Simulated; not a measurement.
# MoK3F6, LDA with spin-orbit coupling: a self-consistent calculation at fixed positions

Program: an electronic-structure code (development build), plane waves with its own PAW datasets. The cell is a known structure type with other elements put in, at an estimated volume. It was generated, and needn't be a real material.

## Input

Lengths are in Å, energies in eV and positions fractional. Keys for the starting density, mixing and convergence are left out.

```yaml
crystal:
  lattice:
    - [0.0, 4.399351, 4.399351]
    - [4.399351, 0.0, 4.399351]
    - [4.399351, 4.399351, 0.0]
  atoms:
    - { symbol: Mo, position: [0.0, 0.0, 0.0] }
    - { symbol: K, position: [0.25, 0.25, 0.25] }
    - { symbol: K, position: [0.75, 0.75, 0.75] }
    - { symbol: K, position: [0.5, 0.5, 0.5] }
    - { symbol: F, position: [0.7971, 0.2029, 0.2029] }
    - { symbol: F, position: [0.2029, 0.7971, 0.2029] }
    - { symbol: F, position: [0.2029, 0.7971, 0.7971] }
    - { symbol: F, position: [0.7971, 0.2029, 0.7971] }
    - { symbol: F, position: [0.2029, 0.2029, 0.7971] }
    - { symbol: F, position: [0.7971, 0.7971, 0.2029] }
kpoints:
  mp_grid: { grid: [4, 4, 4], shift: [0.0, 0.0, 0.0] }
magnetization:
  noncollinear: true
  spin_orbit: true
scf:
  occupations: { method: fermi_dirac }
hamiltonian:
  pseudopotentials: { kind: paw_fr }
  xc: lda
basis:
  ecutwfc: 420
```

## Result

- Free energy: -14099.4092 eV per cell, -1409.9409 eV per atom (its zero depends on the PAW datasets)
- Energy extrapolated to zero smearing: -14099.2432 eV per cell
- Valence electrons: 83
- k-points at the start of the run: 8
- Spin: spinor wavefunctions, with every site's spin moment under 0.01 μB

Electrons near each atom are the smooth valence density's integral over a sphere (radii in Å: Mo 1.40, K 1.40, F 0.96). The spheres may overlap, only waves up to 11 Å⁻¹ are summed, and the values aren't ionic charges.

| Atom | Electrons |
|---|---|
| Mo 1 | 15.61 |
| K 2 | 7.80 |
| K 3 | 7.80 |
| K 4 | 7.89 |
| F 5 | 6.82 |
| F 6 | 6.82 |
| F 7 | 6.82 |
| F 8 | 6.82 |
| F 9 | 6.82 |
| F 10 | 6.82 |

Long-wave Fourier components of the smooth valence density, as its integral over the cell times exp(-iG·r), in electrons:

| h k l | d, Å | Re | Im |
|---|---|---|---|
| 0 0 1 | 5.080 | 15.2 | 0.00 |
| 0 1 0 | 5.080 | 15.2 | 0.00 |
| 1 0 0 | 5.080 | 15.2 | 0.00 |
| 1 1 1 | 5.080 | 15.2 | 0.00 |
| 0 1 1 | 4.399 | 18.5 | 0.00 |
| 1 0 1 | 4.399 | 18.5 | 0.00 |
| 1 1 0 | 4.399 | 18.5 | 0.00 |
| 0 1 -1 | 3.111 | 16.1 | 0.00 |
| 1 0 -1 | 3.111 | 16.1 | 0.00 |
| 1 1 2 | 3.111 | 16.1 | 0.00 |
| 1 2 1 | 3.111 | 16.1 | 0.00 |
| 1 -1 0 | 3.111 | 16.1 | 0.00 |
| 2 1 1 | 3.111 | 16.1 | 0.00 |
| 0 1 2 | 2.653 | 0.33 | 0.00 |

A later search on this cell and these settings reached a lower state, so the state above isn't the ground state.
